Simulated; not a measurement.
# Au2H8Rb4, BLYP: a self-consistent calculation at fixed positions

Program: an electronic-structure code (development build), plane waves with its own PAW datasets. The cell is a known structure type with other elements put in, at an estimated volume. It was generated, and needn't be a real material.

## Input

Lengths are in Å, energies in eV and positions fractional. Keys for the starting density, mixing and convergence are left out.

```yaml
crystal:
  lattice:
    - [5.980458, 0.0, 0.0]
    - [0.0, 5.980458, 0.0]
    - [0.0, 0.0, 8.718721]
  atoms:
    - { symbol: Au, position: [0.0, 0.0, 0.0] }
    - { symbol: Au, position: [0.5, 0.5, 0.5] }
    - { symbol: H, position: [0.2023, 0.2023, 0.0] }
    - { symbol: H, position: [0.2977, 0.7023, 0.5] }
    - { symbol: H, position: [0.7977, 0.7977, 0.0] }
    - { symbol: H, position: [0.7023, 0.2977, 0.5] }
    - { symbol: H, position: [0.0, 0.0, 0.1971] }
    - { symbol: H, position: [0.5, 0.5, 0.6971] }
    - { symbol: H, position: [0.5, 0.5, 0.3029] }
    - { symbol: H, position: [0.0, 0.0, 0.8029] }
    - { symbol: Rb, position: [0.0, 0.5, 0.25] }
    - { symbol: Rb, position: [0.0, 0.5, 0.75] }
    - { symbol: Rb, position: [0.5, 0.0, 0.25] }
    - { symbol: Rb, position: [0.5, 0.0, 0.75] }
kpoints:
  mp_grid: { grid: [3, 3, 2], shift: [0.0, 0.0, 0.5] }
magnetization:
  spin_polarized: false
scf:
  occupations: { method: gaussian, width: 0.1105 }
  lower_state_search: "off"
hamiltonian:
  pseudopotentials: { kind: paw }
  xc: blyp
basis:
  ecutwfc: 420
```

## Result

- Free energy: -39599.7528 eV per cell, -2828.5538 eV per atom (its zero depends on the PAW datasets)
- Energy extrapolated to zero smearing: -39599.7390 eV per cell
- Valence electrons: 82
- k-points at the start of the run: 3
- Spin: not polarised

Electrons near each atom are the smooth valence density's integral over a sphere (radii in Å: Au 1.40, H 0.66, Rb 1.40). The spheres may overlap, only waves up to 11 Å⁻¹ are summed, and the values aren't ionic charges.

| Atom | Electrons |
|---|---|
| Au 1 | 18.10 |
| Au 2 | 18.10 |
| H 3 | 0.67 |
| H 4 | 0.67 |
| H 5 | 0.67 |
| H 6 | 0.67 |
| H 7 | 0.67 |
| H 8 | 0.67 |
| H 9 | 0.67 |
| H 10 | 0.67 |
| Rb 11 | 7.45 |
| Rb 12 | 7.45 |
| Rb 13 | 7.45 |
| Rb 14 | 7.45 |

Long-wave Fourier components of the smooth valence density, as its integral over the cell times exp(-iG·r), in electrons:

| h k l | d, Å | Re | Im |
|---|---|---|---|
| 0 1 1 | 4.932 | 33.6 | 0.00 |
| 0 1 -1 | 4.932 | 33.6 | 0.00 |
| 1 0 1 | 4.932 | 33.6 | 0.00 |
| 1 0 -1 | 4.932 | 33.6 | 0.00 |
| 0 0 2 | 4.359 | 6.86 | 0.00 |
| 1 1 0 | 4.229 | 10.0 | 0.00 |
| 1 -1 0 | 4.229 | 10.0 | 0.00 |
| 1 1 1 | 3.805 | -3.13 | 0.00 |
| 1 1 -1 | 3.805 | -3.13 | 0.00 |
| 1 -1 1 | 3.805 | 3.13 | 0.00 |
| 1 -1 -1 | 3.805 | 3.13 | 0.00 |
| 1 1 2 | 3.035 | 38.4 | 0.00 |
| 1 1 -2 | 3.035 | 38.4 | 0.00 |
| 1 -1 2 | 3.035 | 38.4 | 0.00 |

This state isn't known to be the ground state.
